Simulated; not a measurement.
# Bi2La2, r2SCAN: a self-consistent calculation at fixed positions

Program: an electronic-structure code (development build), plane waves with its own PAW datasets. The cell is a crystal's, with a point defect. It was generated, and needn't be a real material.

## Input

Lengths are in Å, energies in eV and positions fractional. Keys for the starting density, mixing and convergence are left out.

```yaml
crystal:
  lattice:
    - [-6.428236, 3.290121, 3.270909]
    - [3.187406, -0.015312, 3.232797]
    - [3.133147, 3.089232, 0.038947]
  atoms:
    - { symbol: Bi, position: [0.997898, 0.993817, 0.014269] }
    - { symbol: La, position: [0.504278, 0.506746, 0.499027] }
    - { symbol: Bi, position: [0.246702, 0.756067, 0.717754] }
    - { symbol: La, position: [0.754359, 0.245801, 0.25885] }
kpoints:
  mp_grid: { grid: [3, 5, 5], shift: [0.5, 0.5, 0.0] }
magnetization:
  spin_polarized: false
scf:
  occupations: { method: cold, width: 0.0129 }
  lower_state_search: "off"
hamiltonian:
  pseudopotentials: { kind: paw }
  xc: r2scan
basis:
  ecutwfc: 500
```

## Result

- Free energy: -37351.1648 eV per cell, -9337.7912 eV per atom (its zero depends on the PAW datasets)
- Energy extrapolated to zero smearing: -37351.1648 eV per cell
- Valence electrons: 52
- k-points at the start of the run: 38
- Spin: not polarised

Electrons near each atom are the smooth valence density's integral over a sphere (radii in Å: Bi 1.40, La 1.40). The spheres may overlap, only waves up to 11 Å⁻¹ are summed, and the values aren't ionic charges.

| Atom | Electrons |
|---|---|
| Bi 1 | 12.97 |
| La 2 | 8.37 |
| Bi 3 | 12.94 |
| La 4 | 8.40 |

Long-wave Fourier components of the smooth valence density, as its integral over the cell times exp(-iG·r), in electrons:

| h k l | d, Å | Re | Im |
|---|---|---|---|
| 1 0 0 | 7.504 | 4.74 | -3.79 |
| 0 1 0 | 3.869 | 4.84 | 4.93 |
| 1 -1 -1 | 3.815 | 5.72 | 4.77 |
| 0 0 1 | 3.744 | 1.99 | 3.20 |
| 1 -1 0 | 3.692 | 0.02 | -0.44 |
| 0 1 1 | 3.667 | 0.11 | -2.10 |
| 1 0 -1 | 3.607 | 0.11 | 2.39 |
| 1 1 0 | 3.232 | 25.9 | -0.02 |
| 2 -1 -1 | 3.186 | 25.3 | -0.57 |
| 1 0 1 | 3.141 | 24.9 | 0.77 |
| 2 -1 0 | 2.943 | 3.03 | 3.89 |
| 1 1 1 | 2.942 | 2.30 | 3.78 |
| 2 0 -1 | 2.913 | 5.10 | 4.91 |
| 3 0 0 | 2.501 | 2.91 | 4.01 |

This state isn't known to be the ground state.
